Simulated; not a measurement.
# Si4Zr4O15, PBE: a self-consistent calculation at fixed positions

Program: an electronic-structure code (development build), plane waves with its own PAW datasets. The cell is a crystal's, with a point defect. It was generated, and needn't be a real material.

## Input

Lengths are in Å, energies in eV and positions fractional. Keys for the starting density, mixing and convergence are left out.

```yaml
crystal:
  lattice:
    - [-6.461165, 0.08349, 5.822803]
    - [3.261977, -3.202235, 2.899972]
    - [3.270431, 3.302632, 3.001503]
  atoms:
    - { symbol: Si, position: [0.315096, 0.573198, 0.099211] }
    - { symbol: Si, position: [0.811794, 0.046768, 0.565087] }
    - { symbol: Si, position: [0.176052, 0.930689, 0.432855] }
    - { symbol: Si, position: [0.70443, 0.428021, 0.935248] }
    - { symbol: Zr, position: [0.056994, 0.314274, 0.791052] }
    - { symbol: Zr, position: [0.569745, 0.806227, 0.329862] }
    - { symbol: Zr, position: [0.437526, 0.156479, 0.709756] }
    - { symbol: Zr, position: [0.93582, 0.684996, 0.171141] }
    - { symbol: O, position: [0.105398, 0.021693, 0.14446] }
    - { symbol: O, position: [0.599587, 0.507185, 0.647583] }
    - { symbol: O, position: [0.641577, 0.061836, 0.569226] }
    - { symbol: O, position: [0.115267, 0.660624, 0.538184] }
    - { symbol: O, position: [0.60102, 0.171801, 0.035906] }
    - { symbol: O, position: [0.335447, 0.393645, 0.888555] }
    - { symbol: O, position: [0.824384, 0.888133, 0.3898] }
    - { symbol: O, position: [0.40741, 0.512531, 0.310411] }
    - { symbol: O, position: [0.903748, 0.966778, 0.846913] }
    - { symbol: O, position: [0.165959, 0.134895, 0.601987] }
    - { symbol: O, position: [0.694946, 0.61146, 0.118529] }
    - { symbol: O, position: [0.403109, 0.83947, 0.982222] }
    - { symbol: O, position: [0.895211, 0.341398, 0.473343] }
    - { symbol: O, position: [0.379006, 0.940903, 0.416265] }
    - { symbol: O, position: [0.883736, 0.414095, 0.947944] }
kpoints:
  mp_grid: { grid: [2, 4, 4], shift: [0.0, 0.0, 0.5] }
magnetization:
  spin_polarized: false
scf:
  occupations: { method: fermi_dirac }
  lower_state_search: "off"
hamiltonian:
  pseudopotentials: { kind: paw }
  xc: pbe
basis:
  ecutwfc: 420
```

## Result

- Free energy: -27814.7213 eV per cell, -1209.3357 eV per atom (its zero depends on the PAW datasets)
- Energy extrapolated to zero smearing: -27814.7212 eV per cell
- Valence electrons: 154
- k-points at the start of the run: 16
- Spin: not polarised

Electrons near each atom are the smooth valence density's integral over a sphere (radii in Å: Si 1.40, Zr 1.40, O 0.95). The spheres may overlap, only waves up to 11 Å⁻¹ are summed, and the values aren't ionic charges.

| Atom | Electrons |
|---|---|
| Si 1 | 7.78 |
| Si 2 | 8.64 |
| Si 3 | 7.56 |
| Si 4 | 7.57 |
| Zr 5 | 10.60 |
| Zr 6 | 10.51 |
| Zr 7 | 10.29 |
| Zr 8 | 10.33 |
| O 9 | 5.89 |
| O 10 | 5.86 |
| O 11 | 6.02 |
| O 12 | 6.03 |
| O 13 | 5.95 |
| O 14 | 5.77 |
| O 15 | 6.00 |
| O 16 | 6.16 |
| O 17 | 5.94 |
| O 18 | 5.90 |
| O 19 | 5.91 |
| O 20 | 6.02 |
| O 21 | 5.92 |
| O 22 | 5.84 |
| O 23 | 6.00 |

Long-wave Fourier components of the smooth valence density, as its integral over the cell times exp(-iG·r), in electrons:

| h k l | d, Å | Re | Im |
|---|---|---|---|
| 1 0 0 | 8.650 | -2.94 | 5.81 |
| 0 0 1 | 5.284 | -3.78 | 1.12 |
| 0 1 0 | 5.159 | 5.22 | -1.17 |
| 1 0 -1 | 4.601 | -4.06 | -1.07 |
| 1 -1 0 | 4.590 | 1.61 | -0.06 |
| 1 0 1 | 4.422 | 11.6 | 5.21 |
| 0 1 1 | 4.378 | 21.2 | -2.56 |
| 2 0 0 | 4.325 | 16.6 | 5.82 |
| 1 1 0 | 4.287 | -10.4 | -6.19 |
| 1 -1 -1 | 4.079 | 5.05 | -3.64 |
| 1 1 1 | 3.753 | -1.23 | -3.84 |
| 2 -1 0 | 3.449 | 3.79 | -3.06 |
| 2 0 -1 | 3.422 | -1.05 | 6.99 |
| 2 0 1 | 3.276 | 5.44 | 11.7 |

This state isn't known to be the ground state.
